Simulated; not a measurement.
# Rb4O4H4F4, PBE: a self-consistent calculation at fixed positions

Program: an electronic-structure code (development build), plane waves with its own PAW datasets. The cell is a known structure type with other elements put in, at an estimated volume, with no exact symmetry. It was generated, and needn't be a real material.

## Input

Lengths are in Å, energies in eV and positions fractional. Keys for the starting density, mixing and convergence are left out.

```yaml
crystal:
  lattice:
    - [12.11946301, -0.07198058, 0.62477212]
    - [-0.02190463, 3.90389409, 0.11944903]
    - [0.28810483, 0.18100665, 5.96149188]
  atoms:
    - { symbol: Rb, position: [0.139572, 0.742348, 0.530744] }
    - { symbol: Rb, position: [0.359023, 0.247351, 0.028284] }
    - { symbol: Rb, position: [0.63697, 0.742344, 0.977729] }
    - { symbol: Rb, position: [0.859558, 0.249647, 0.469877] }
    - { symbol: O, position: [0.446616, 0.756513, 0.782492] }
    - { symbol: O, position: [0.050886, 0.252674, 0.290434] }
    - { symbol: O, position: [0.951061, 0.745857, 0.711462] }
    - { symbol: O, position: [0.552403, 0.250738, 0.20479] }
    - { symbol: H, position: [0.940821, 0.749959, 0.895914] }
    - { symbol: H, position: [0.562815, 0.249358, 0.409239] }
    - { symbol: H, position: [0.442088, 0.740949, 0.592705] }
    - { symbol: H, position: [0.061745, 0.25034, 0.100503] }
    - { symbol: F, position: [0.204298, 0.25286, 0.774341] }
    - { symbol: F, position: [0.295381, 0.751302, 0.283144] }
    - { symbol: F, position: [0.701978, 0.242941, 0.733643] }
    - { symbol: F, position: [0.797851, 0.744431, 0.221134] }
kpoints:
  mp_grid: { grid: [2, 5, 3], shift: [0.5, 0.0, 0.5] }
magnetization:
  spin_polarized: true
scf:
  occupations: { method: fermi_dirac }
hamiltonian:
  pseudopotentials: { kind: paw }
  xc: pbe
basis:
  ecutwfc: 420
```

## Result

- Free energy: -18630.4354 eV per cell, -1164.4022 eV per atom (its zero depends on the PAW datasets)
- Energy extrapolated to zero smearing: -18630.2943 eV per cell
- Valence electrons: 92
- k-points at the start of the run: 15
- Spin: collinear
- Total spin moment of the cell: about 4.0 μB

Electrons near each atom are the smooth valence density's integral over a sphere (radii in Å: Rb 1.40, O 0.95, H 0.66, F 0.96). The spheres may overlap, only waves up to 11 Å⁻¹ are summed, and the values aren't ionic charges. The spin moments are the program's own, from other spheres that don't overlap.

| Atom | Electrons | Spin moment, μB |
|---|---|---|
| Rb 1 | 7.58 | 0.09 |
| Rb 2 | 7.56 | 0.04 |
| Rb 3 | 7.56 | 0.07 |
| Rb 4 | 7.56 | 0.07 |
| O 5 | 5.48 | 0.32 |
| O 6 | 5.49 | 0.33 |
| O 7 | 5.51 | 0.31 |
| O 8 | 5.43 | 0.38 |
| H 9 | 0.77 | -0.01 |
| H 10 | 0.58 | -0.01 |
| H 11 | 0.70 | -0.01 |
| H 12 | 0.72 | -0.01 |
| F 13 | 6.61 | 0.20 |
| F 14 | 6.63 | 0.23 |
| F 15 | 6.63 | 0.23 |
| F 16 | 6.61 | 0.20 |

Long-wave Fourier components of the smooth valence density, as its integral over the cell times exp(-iG·r), in electrons:

| h k l | d, Å | Re | Im |
|---|---|---|---|
| 1 0 0 | 12.074 | 0.00 | -0.26 |
| 2 0 0 | 6.037 | -7.47 | -0.19 |
| 0 0 1 | 5.930 | 0.14 | 0.07 |
| 1 0 1 | 5.547 | -18.6 | 0.78 |
| 1 0 -1 | 5.124 | -19.0 | 0.99 |
| 2 0 1 | 4.460 | 4.66 | -0.28 |
| 2 0 -1 | 4.033 | -4.74 | -0.65 |
| 3 0 0 | 4.025 | 0.41 | 0.54 |
| 0 1 0 | 3.898 | -0.50 | -0.03 |
| 1 -1 0 | 3.727 | -0.74 | -0.15 |
| 1 1 0 | 3.692 | -0.32 | 0.13 |
| 3 0 1 | 3.497 | 12.5 | 0.58 |
| 0 1 1 | 3.354 | 0.30 | -0.36 |
| 2 -1 0 | 3.299 | 6.87 | 0.09 |

This state isn't known to be the ground state.
